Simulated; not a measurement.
# CrZrS6, PBE +U with spin-orbit coupling: a self-consistent calculation at fixed positions

Program: an electronic-structure code (development build), plane waves with its own PAW datasets. The cell is a known structure type with other elements put in, at an estimated volume. It was generated, and needn't be a real material.

## Input

Lengths are in Å, energies in eV and positions fractional. Keys for the starting density, mixing and convergence are left out.

```yaml
crystal:
  lattice:
    - [6.535763, 0.0, 0.0]
    - [-3.267881, 5.660143, 0.0]
    - [-3.267881, 1.886714, 5.57282]
  atoms:
    - { symbol: Cr, position: [0.0, 0.0, 0.0], spin: 3, spin_axis: [-0.48556, 0.28034, 0.82804] }
    - { symbol: Zr, position: [0.5, 0.5, 0.5] }
    - { symbol: S, position: [0.168, 0.249, 0.252] }
    - { symbol: S, position: [0.751, 0.667, 0.252] }
    - { symbol: S, position: [0.333, 0.832, 0.252] }
    - { symbol: S, position: [0.832, 0.751, 0.748] }
    - { symbol: S, position: [0.249, 0.333, 0.748] }
    - { symbol: S, position: [0.667, 0.168, 0.748] }
kpoints:
  mp_grid: { grid: [4, 4, 3], shift: [0.5, 0.5, 0.0] }
magnetization:
  noncollinear: true
  spin_orbit: true
scf:
  occupations: { method: fermi_dirac }
hamiltonian:
  pseudopotentials: { kind: paw_fr }
  xc: pbe
  hubbard:
    projectors: all-electron-ortho-atomic
    sites: [{ species: Cr, l: d, u_eff: 3.09 }]
basis:
  ecutwfc: 420
```

## Result

- Free energy: -12973.2903 eV per cell, -1621.6613 eV per atom (its zero depends on the PAW datasets)
- Energy extrapolated to zero smearing: -12973.1633 eV per cell
- Valence electrons: 62
- k-points at the start of the run: 24
- Spin: spinor wavefunctions
- Total spin moment of the cell: about (0.8, -0.4, -1.3) μB

Electrons near each atom are the smooth valence density's integral over a sphere (radii in Å: Cr 1.40, Zr 1.40, S 1.32). The spheres may overlap, only waves up to 11 Å⁻¹ are summed, and the values aren't ionic charges. The spin moments are the program's own, under a smooth weight round each atom that overlaps its neighbours', so an atom can show some of a neighbour's spin and they needn't add up to the total.

| Atom | Electrons | Spin moment (x, y, z), μB |
|---|---|---|
| Cr 1 | 13.31 | -1.28, 0.74, 2.18 |
| Zr 2 | 10.46 | 0.00, 0.00, 0.00 |
| S 3 | 5.18 | 0.25, -0.15, -0.43 |
| S 4 | 5.18 | 0.25, -0.14, -0.43 |
| S 5 | 5.18 | 0.25, -0.15, -0.43 |
| S 6 | 5.18 | 0.25, -0.15, -0.43 |
| S 7 | 5.18 | 0.25, -0.14, -0.43 |
| S 8 | 5.18 | 0.25, -0.15, -0.43 |

Eigenvalues of the Hubbard occupation matrices (spin and orbital together):

- Cr 1 3d: 0.09 0.09 0.09 0.28 0.28 0.54 0.55 0.94 0.94 0.94

Long-wave Fourier components of the smooth valence density, as its integral over the cell times exp(-iG·r), in electrons:

| h k l | d, Å | Re | Im |
|---|---|---|---|
| 0 0 1 | 5.573 | 2.34 | 0.00 |
| 0 1 0 | 5.361 | 2.73 | 0.00 |
| 1 0 0 | 5.361 | 2.73 | 0.00 |
| 1 -1 -1 | 5.361 | 2.73 | 0.00 |
| 0 1 1 | 4.687 | 26.3 | 0.00 |
| 1 0 -1 | 4.687 | 26.3 | 0.00 |
| 1 -1 0 | 4.687 | 26.3 | 0.00 |
| 0 1 -1 | 3.362 | 12.0 | 0.00 |
| 1 0 1 | 3.362 | 12.1 | 0.00 |
| 1 -1 -2 | 3.362 | 12.1 | 0.00 |
| 1 1 0 | 3.268 | 9.04 | 0.00 |
| 1 -2 -1 | 3.268 | 9.04 | 0.00 |
| 2 -1 -1 | 3.268 | 9.04 | 0.00 |
| 0 1 2 | 2.879 | 3.37 | 0.00 |

This state isn't known to be the ground state.
